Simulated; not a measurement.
# OsCoP4, PBE with spin-orbit coupling: a self-consistent calculation at fixed positions

Program: an electronic-structure code (development build), plane waves with its own PAW datasets. The cell is a crystal's, with a point defect. It was generated, and needn't be a real material.

## Input

Lengths are in Å, energies in eV and positions fractional. Keys for the starting density, mixing and convergence are left out.

```yaml
crystal:
  lattice:
    - [4.86396, -0.065719, 0.062564]
    - [-0.076038, 5.968433, 0.005671]
    - [0.035792, 0.002804, 2.890879]
  atoms:
    - { symbol: Os, position: [0.005044, 0.010354, 0.982202], spin: 2, spin_axis: [0.99983, -0.01351, 0.01286] }
    - { symbol: Co, position: [0.499098, 0.499934, 0.477869], spin: 3, spin_axis: [0.99983, -0.01351, 0.01286] }
    - { symbol: P, position: [0.174439, 0.358431, 0.986296] }
    - { symbol: P, position: [0.845994, 0.627442, 0.993179] }
    - { symbol: P, position: [0.673091, 0.128618, 0.495089] }
    - { symbol: P, position: [0.356224, 0.878679, 0.500156] }
kpoints:
  mp_grid: { grid: [4, 3, 6], shift: [0.0, 0.5, 0.0] }
magnetization:
  noncollinear: true
  spin_orbit: true
scf:
  occupations: { method: fermi_dirac }
hamiltonian:
  pseudopotentials: { kind: paw_fr }
  xc: pbe
total_charge: 2
basis:
  ecutwfc: 420
```

## Result

- Free energy: -19592.1028 eV per cell, -3265.3505 eV per atom (its zero depends on the PAW datasets)
- Energy extrapolated to zero smearing: -19592.0296 eV per cell
- Valence electrons: 51
- k-points at the start of the run: 72
- Spin: spinor wavefunctions, with every site's spin moment under 0.01 μB

Electrons near each atom are the smooth valence density's integral over a sphere (radii in Å: Os 1.40, Co 1.39, P 1.39). The spheres may overlap, only waves up to 11 Å⁻¹ are summed, and the values aren't ionic charges.

| Atom | Electrons |
|---|---|
| Os 1 | 15.22 |
| Co 2 | 16.87 |
| P 3 | 4.72 |
| P 4 | 4.43 |
| P 5 | 4.92 |
| P 6 | 4.72 |

Long-wave Fourier components of the smooth valence density, as its integral over the cell times exp(-iG·r), in electrons:

| h k l | d, Å | Re | Im |
|---|---|---|---|
| 0 1 0 | 5.967 | -1.59 | -1.26 |
| 1 0 0 | 4.862 | -2.50 | -0.37 |
| 1 -1 0 | 3.818 | 21.5 | 0.65 |
| 1 1 0 | 3.721 | 20.8 | -0.99 |
| 0 2 0 | 2.983 | 21.0 | -1.22 |
| 0 0 1 | 2.890 | -3.54 | -0.58 |
| 0 1 1 | 2.604 | 15.9 | 1.81 |
| 0 1 -1 | 2.599 | 15.8 | -2.90 |
| 1 -2 0 | 2.573 | -7.84 | 1.12 |
| 1 2 0 | 2.514 | -0.89 | -1.44 |
| 1 0 1 | 2.512 | 20.9 | 2.12 |
| 1 0 -1 | 2.457 | 20.1 | -2.78 |
| 2 0 0 | 2.431 | 16.3 | -0.09 |
| 1 -1 1 | 2.325 | -2.19 | -0.68 |

This state isn't known to be the ground state.
